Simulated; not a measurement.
# Pt2Li2Ba2, PBE: a self-consistent calculation at fixed positions

Program: an electronic-structure code (development build), plane waves with its own PAW datasets. The cell is a known structure type with other elements put in, then strained and with its atoms displaced. It was generated, and needn't be a real material.

## Input

Lengths are in Å, energies in eV and positions fractional. Keys for the starting density, mixing and convergence are left out.

```yaml
crystal:
  lattice:
    - [4.317718, 0.021637, 0.029392]
    - [0.021637, 4.32331, -0.037178]
    - [0.046874, -0.059289, 6.739625]
  atoms:
    - { symbol: Pt, position: [0.25026, 0.253461, 0.203432] }
    - { symbol: Pt, position: [0.752919, 0.74092, 0.794801] }
    - { symbol: Li, position: [0.750639, 0.25157, 0.000624] }
    - { symbol: Li, position: [0.251963, 0.75075, 0.991066] }
    - { symbol: Ba, position: [0.238501, 0.260985, 0.675032] }
    - { symbol: Ba, position: [0.753718, 0.74695, 0.333937] }
kpoints:
  mp_grid: { grid: [4, 4, 3], shift: [0.5, 0.5, 0.0] }
magnetization:
  spin_polarized: false
scf:
  occupations: { method: fermi_dirac }
  lower_state_search: "off"
hamiltonian:
  pseudopotentials: { kind: paw }
  xc: pbe
basis:
  ecutwfc: 420
```

## Result

- Free energy: -37357.3768 eV per cell, -6226.2295 eV per atom (its zero depends on the PAW datasets)
- Energy extrapolated to zero smearing: -37357.3287 eV per cell
- Valence electrons: 62
- k-points at the start of the run: 24
- Spin: not polarised

Electrons near each atom are the smooth valence density's integral over a sphere (radii in Å: Pt 1.40, Li 1.40, Ba 1.40). The spheres may overlap, only waves up to 11 Å⁻¹ are summed, and the values aren't ionic charges.

| Atom | Electrons |
|---|---|
| Pt 1 | 17.03 |
| Pt 2 | 17.06 |
| Li 3 | 3.16 |
| Li 4 | 3.16 |
| Ba 5 | 7.49 |
| Ba 6 | 7.48 |

Long-wave Fourier components of the smooth valence density, as its integral over the cell times exp(-iG·r), in electrons:

| h k l | d, Å | Re | Im |
|---|---|---|---|
| 0 0 1 | 6.738 | 7.06 | 0.40 |
| 0 1 0 | 4.323 | -1.63 | -0.01 |
| 1 0 0 | 4.317 | 0.76 | 0.01 |
| 0 1 -1 | 3.668 | 16.4 | 0.27 |
| 1 0 1 | 3.658 | -16.4 | 0.08 |
| 1 0 -1 | 3.612 | 16.0 | -0.81 |
| 0 1 1 | 3.610 | -16.5 | -1.02 |
| 0 0 2 | 3.369 | -20.8 | 0.23 |
| 1 1 0 | 3.070 | -25.6 | -0.23 |
| 1 -1 0 | 3.039 | 25.3 | -0.28 |
| 1 1 -1 | 2.797 | 0.10 | -0.09 |
| 1 -1 1 | 2.794 | -0.25 | -0.31 |
| 1 1 1 | 2.791 | 1.36 | -0.10 |
| 1 -1 -1 | 2.748 | -1.16 | -0.23 |

This state isn't known to be the ground state.
